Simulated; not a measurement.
# Tb2Ru2As2O2, PBE: a self-consistent calculation at fixed positions

Program: an electronic-structure code (development build), plane waves with its own PAW datasets. The cell matches entry 4329930 of the Crystallography Open Database, at 0.984 times its volume per atom.

## Input

Lengths are in Å, energies in eV and positions fractional. Keys for the starting density, mixing and convergence are left out.

```yaml
crystal:
  lattice:
    - [4.003356, 0.0, 0.0]
    - [0.0, 4.003356, 0.0]
    - [0.0, 0.0, 8.026821]
  atoms:
    - { symbol: Tb, position: [0.25, 0.25, 0.13338] }
    - { symbol: Tb, position: [0.75, 0.75, 0.86662] }
    - { symbol: Ru, position: [0.75, 0.25, 0.5] }
    - { symbol: Ru, position: [0.25, 0.75, 0.5] }
    - { symbol: As, position: [0.25, 0.25, 0.6664] }
    - { symbol: As, position: [0.75, 0.75, 0.3336] }
    - { symbol: O, position: [0.75, 0.25, 0.0] }
    - { symbol: O, position: [0.25, 0.75, 0.0] }
kpoints:
  mp_grid: { grid: [5, 5, 3], shift: [0.5, 0.5, 0.5] }
magnetization:
  spin_polarized: false
scf:
  occupations: { method: fermi_dirac }
  lower_state_search: "off"
hamiltonian:
  pseudopotentials: { kind: paw }
  xc: pbe
basis:
  ecutwfc: 420
```

## Result

- Free energy: -42490.7700 eV per cell, -5311.3462 eV per atom (its zero depends on the PAW datasets)
- Energy extrapolated to zero smearing: -42489.9879 eV per cell
- Valence electrons: 112
- k-points at the start of the run: 12
- Spin: not polarised

Electrons near each atom are the smooth valence density's integral over a sphere (radii in Å: Tb 1.40, Ru 1.40, As 1.40, O 0.95). The spheres may overlap, only waves up to 11 Å⁻¹ are summed, and the values aren't ionic charges.

| Atom | Electrons |
|---|---|
| Tb 1 | 16.98 |
| Tb 2 | 16.98 |
| Ru 3 | 15.47 |
| Ru 4 | 15.47 |
| As 5 | 14.57 |
| As 6 | 14.57 |
| O 7 | 5.70 |
| O 8 | 5.70 |

Long-wave Fourier components of the smooth valence density, as the integral over the cell of the density times exp(-iG·r), in electrons:

| h k l | d, Å | Re | Im |
|---|---|---|---|
| 0 0 1 | 8.027 | -8.81 | 0.00 |
| 0 0 2 | 4.013 | 19.6 | 0.00 |
| 0 1 1 | 3.583 | -0.23 | 0.00 |
| 0 1 -1 | 3.583 | 0.23 | 0.00 |
| 1 0 1 | 3.583 | -0.23 | 0.00 |
| 1 0 -1 | 3.583 | 0.23 | 0.00 |
| 0 1 2 | 2.834 | -38.9 | 0.00 |
| 0 1 -2 | 2.834 | 38.9 | 0.00 |
| 1 0 2 | 2.834 | -38.9 | 0.00 |
| 1 0 -2 | 2.834 | 38.9 | 0.00 |
| 1 1 0 | 2.831 | -14.5 | 0.00 |
| 1 -1 0 | 2.831 | 14.5 | 0.00 |
| 0 0 3 | 2.676 | -7.47 | 0.00 |
| 1 1 1 | 2.670 | -13.7 | 0.00 |

This state isn't known to be the ground state. Spin polarisation was switched off, and a magnetic state may lie much lower.
